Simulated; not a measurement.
# Ru2S2, PBEsol +U: a self-consistent calculation at fixed positions

Program: an electronic-structure code (development build), plane waves with its own PAW datasets. The cell is a known structure type with other elements put in, at an estimated volume. It was generated, and needn't be a real material.

## Input

Lengths are in Å, energies in eV and positions fractional. Keys for the starting density, mixing and convergence are left out.

```yaml
crystal:
  lattice:
    - [3.60141114, 0.0, 0.0]
    - [-1.80070608, 3.11891656, 0.0]
    - [0.0, 0.0, 5.64941592]
  atoms:
    - { symbol: Ru, position: [0.0, 0.0, 0.0], spin: 2.0 }
    - { symbol: Ru, position: [0.0, 0.0, 0.5], spin: -2.0 }
    - { symbol: S, position: [0.33333, 0.66667, 0.275] }
    - { symbol: S, position: [0.66666, 0.33333, 0.775] }
kpoints:
  mp_grid: { grid: [6, 6, 3], shift: [0.0, 0.0, 0.5] }
magnetization:
  spin_polarized: true
scf:
  occupations: { method: gaussian, width: 0.027 }
  lower_state_search: "off"
hamiltonian:
  pseudopotentials: { kind: paw }
  xc: pbesol
  hubbard:
    projectors: all-electron-ortho-atomic
    sites:
      - { l: d, u_eff: 2.55, site: 0 }
      - { l: d, u_eff: 2.55, site: 1 }
      - { l: p, u_eff: 0.0, site: 2 }
      - { l: p, u_eff: 0.0, site: 3 }
    v: [{ species: [Ru, S], l: [d, p], v: 0.78, r_cut: 2.924 }]
basis:
  ecutwfc: 420
```

## Result

- Free energy: -13399.9732 eV per cell, -3349.9933 eV per atom (its zero depends on the PAW datasets)
- Energy extrapolated to zero smearing: -13399.9730 eV per cell
- Valence electrons: 44
- k-points at the start of the run: 56 (the crystal's symmetry wasn't imposed)
- Spin: collinear
- Total spin moment of the cell: about 0.7 μB

Electrons near each atom are the smooth valence density's integral over a sphere (radii in Å: Ru 1.40, S 1.32). The spheres may overlap, only waves up to 11 Å⁻¹ are summed, and the values aren't ionic charges. The spin moments are the program's own, from other spheres that don't overlap.

| Atom | Electrons | Spin moment, μB |
|---|---|---|
| Ru 1 | 15.19 | 0.29 |
| Ru 2 | 15.19 | 0.29 |
| S 3 | 5.46 | -0.01 |
| S 4 | 5.46 | -0.01 |

Long-wave Fourier components of the smooth valence density, as its integral over the cell times exp(-iG·r), in electrons:

| h k l | d, Å | Re | Im |
|---|---|---|---|
| 0 1 0 | 3.119 | 17.3 | 0.00 |
| 1 -1 0 | 3.119 | 17.3 | 0.00 |
| 1 0 0 | 3.119 | 17.3 | 0.00 |
| 0 0 2 | 2.825 | 14.0 | 1.52 |
| 0 1 1 | 2.730 | 3.58 | -0.58 |
| 0 1 -1 | 2.730 | -3.58 | -0.58 |
| 1 -1 1 | 2.730 | 3.58 | -0.58 |
| 1 -1 -1 | 2.730 | -3.58 | -0.58 |
| 1 0 1 | 2.730 | -3.58 | 0.58 |
| 1 0 -1 | 2.730 | 3.58 | 0.58 |
| 0 1 2 | 2.094 | 13.4 | -0.26 |
| 0 1 -2 | 2.094 | 13.4 | 0.26 |
| 1 -1 2 | 2.094 | 13.4 | -0.26 |
| 1 -1 -2 | 2.094 | 13.4 | 0.26 |

This state isn't known to be the ground state.
